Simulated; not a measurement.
# N3C3OBH4, PBE: a self-consistent calculation at fixed positions

Program: an electronic-structure code (development build), plane waves with its own PAW datasets. The system is an isolated atom, molecule or cluster in a periodic box.

## Input

Lengths are in Å, energies in eV and positions fractional. Keys for the starting density, mixing and convergence are left out.

```yaml
crystal:
  lattice:
    - [12.817681, 0.0, 0.0]
    - [0.0, 14.19519, 0.0]
    - [0.0, 0.0, 12.683392]
  atoms:
    - { symbol: "N", position: [0.420247007, 0.617617731, 0.47326845] }
    - { symbol: C, position: [0.410713171, 0.642035165, 0.581316157] }
    - { symbol: "N", position: [0.486511825, 0.59843239, 0.64408283] }
    - { symbol: "N", position: [0.560737488, 0.544222378, 0.611003513] }
    - { symbol: C, position: [0.567237366, 0.523003901, 0.5055698] }
    - { symbol: C, position: [0.501240925, 0.562211877, 0.435159617] }
    - { symbol: O, position: [0.647811712, 0.463641807, 0.472865904] }
    - { symbol: B, position: [0.612883943, 0.365613346, 0.484719095] }
    - { symbol: H, position: [0.352188288, 0.681988252, 0.60467631] }
    - { symbol: H, position: [0.501091311, 0.547296899, 0.35591717] }
    - { symbol: H, position: [0.638695482, 0.318011748, 0.556285445] }
    - { symbol: H, position: [0.557020572, 0.335582424, 0.425281607] }
kpoints:
  mp_grid: { grid: [1, 1, 1], shift: [0.0, 0.0, 0.0] }
magnetization:
  spin_polarized: false
scf:
  occupations: { method: fermi_dirac, width: 0.0106 }
  lower_state_search: "off"
hamiltonian:
  pseudopotentials: { kind: paw }
  xc: pbe
basis:
  ecutwfc: 420
```

## Result

- Free energy: -2687.1071 eV per cell, -223.9256 eV per atom (its zero depends on the PAW datasets)
- Energy extrapolated to zero smearing: -2687.1071 eV per cell
- Valence electrons: 40
- k-points at the start of the run: 1
- Spin: not polarised

Electrons near each atom are the smooth valence density's integral over a sphere (radii in Å: N 1.02, C 1.06, O 0.95, B 1.15, H 0.66). The spheres may overlap, only waves up to 11 Å⁻¹ are summed, and the values aren't ionic charges.

| Atom | Electrons |
|---|---|
| N 1 | 5.24 |
| C 2 | 4.72 |
| N 3 | 5.47 |
| N 4 | 5.51 |
| C 5 | 5.05 |
| C 6 | 4.86 |
| O 7 | 5.92 |
| B 8 | 3.58 |
| H 9 | 1.00 |
| H 10 | 0.95 |
| H 11 | 0.81 |
| H 12 | 0.86 |

Long-wave Fourier components of the smooth valence density, as its integral over the cell times exp(-iG·r), in electrons:

| h k l | d, Å | Re | Im |
|---|---|---|---|
| 0 1 0 | 14.195 | -32.2 | 8.58 |
| 1 0 0 | 12.818 | -33.1 | 5.57 |
| 0 0 1 | 12.683 | -34.0 | 5.20 |
| 1 1 0 | 9.513 | 33.3 | -14.3 |
| 1 -1 0 | 9.513 | 20.1 | 2.48 |
| 0 1 1 | 9.458 | 23.3 | -10.1 |
| 0 1 -1 | 9.458 | 31.5 | -2.51 |
| 1 0 1 | 9.016 | 28.6 | -10.2 |
| 1 0 -1 | 9.016 | 26.9 | -0.60 |
| 1 1 1 | 7.610 | -25.2 | 16.0 |
| 1 1 -1 | 7.610 | -31.6 | 7.74 |
| 1 -1 1 | 7.610 | -20.4 | 2.47 |
| 1 -1 -1 | 7.610 | -12.4 | -3.85 |
| 0 2 0 | 7.098 | 15.1 | -13.2 |

This state isn't known to be the ground state.
